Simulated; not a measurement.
# Zr4Cu2, PBE: a self-consistent calculation at fixed positions

Program: an electronic-structure code (development build), plane waves with its own PAW datasets. The cell is strained, with displaced atoms. It was generated, and needn't be a real material.

## Input

Lengths are in Å, energies in eV and positions fractional. Keys for the starting density, mixing and convergence are left out.

```yaml
crystal:
  lattice:
    - [0.037143, 0.040987, 3.586184]
    - [5.525999, -4.014842, 1.805936]
    - [3.592608, 4.151089, -1.708871]
  atoms:
    - { symbol: Zr, position: [0.227087, 0.862419, 0.31862] }
    - { symbol: Zr, position: [0.824889, 0.176414, 0.702312] }
    - { symbol: Zr, position: [0.153458, 0.565253, 0.800723] }
    - { symbol: Zr, position: [0.854021, 0.425446, 0.20561] }
    - { symbol: Cu, position: [0.525883, 0.847096, 0.937977] }
    - { symbol: Cu, position: [0.47719, 0.129025, 0.107165] }
kpoints:
  mp_grid: { grid: [5, 3, 4], shift: [0.5, 0.0, 0.0] }
magnetization:
  spin_polarized: false
scf:
  occupations: { method: fermi_dirac, width: 0.0522 }
  lower_state_search: "off"
hamiltonian:
  pseudopotentials: { kind: paw }
  xc: pbe
basis:
  ecutwfc: 420
```

## Result

- Free energy: -29984.6888 eV per cell, -4997.4481 eV per atom (its zero depends on the PAW datasets)
- Energy extrapolated to zero smearing: -29984.6504 eV per cell
- Valence electrons: 86
- k-points at the start of the run: 31
- Spin: not polarised

Electrons near each atom are the smooth valence density's integral over a sphere (radii in Å: Zr 1.40, Cu 1.40). The spheres may overlap, only waves up to 11 Å⁻¹ are summed, and the values aren't ionic charges.

| Atom | Electrons |
|---|---|
| Zr 1 | 9.82 |
| Zr 2 | 9.81 |
| Zr 3 | 9.97 |
| Zr 4 | 9.93 |
| Cu 5 | 18.75 |
| Cu 6 | 18.82 |

Long-wave Fourier components of the smooth valence density, as its integral over the cell times exp(-iG·r), in electrons:

| h k l | d, Å | Re | Im |
|---|---|---|---|
| 0 1 0 | 6.805 | 15.3 | -0.24 |
| 0 0 1 | 5.497 | 28.6 | -3.90 |
| 0 1 1 | 4.457 | 3.37 | -2.29 |
| 0 1 -1 | 4.116 | 16.6 | 7.64 |
| 0 2 0 | 3.402 | -2.51 | 0.88 |
| 1 1 0 | 3.356 | -12.9 | -5.11 |
| 1 0 0 | 3.314 | -18.4 | -0.56 |
| 1 0 -1 | 3.297 | -20.9 | -4.08 |
| 1 1 -1 | 3.260 | -18.7 | -5.58 |
| 0 2 1 | 3.004 | 2.48 | -3.32 |
| 0 2 -1 | 2.794 | -4.65 | 3.57 |
| 1 2 0 | 2.776 | 6.06 | -3.08 |
| 0 0 2 | 2.749 | -3.39 | -2.43 |
| 1 -1 -1 | 2.741 | 11.9 | 0.15 |

This state isn't known to be the ground state.
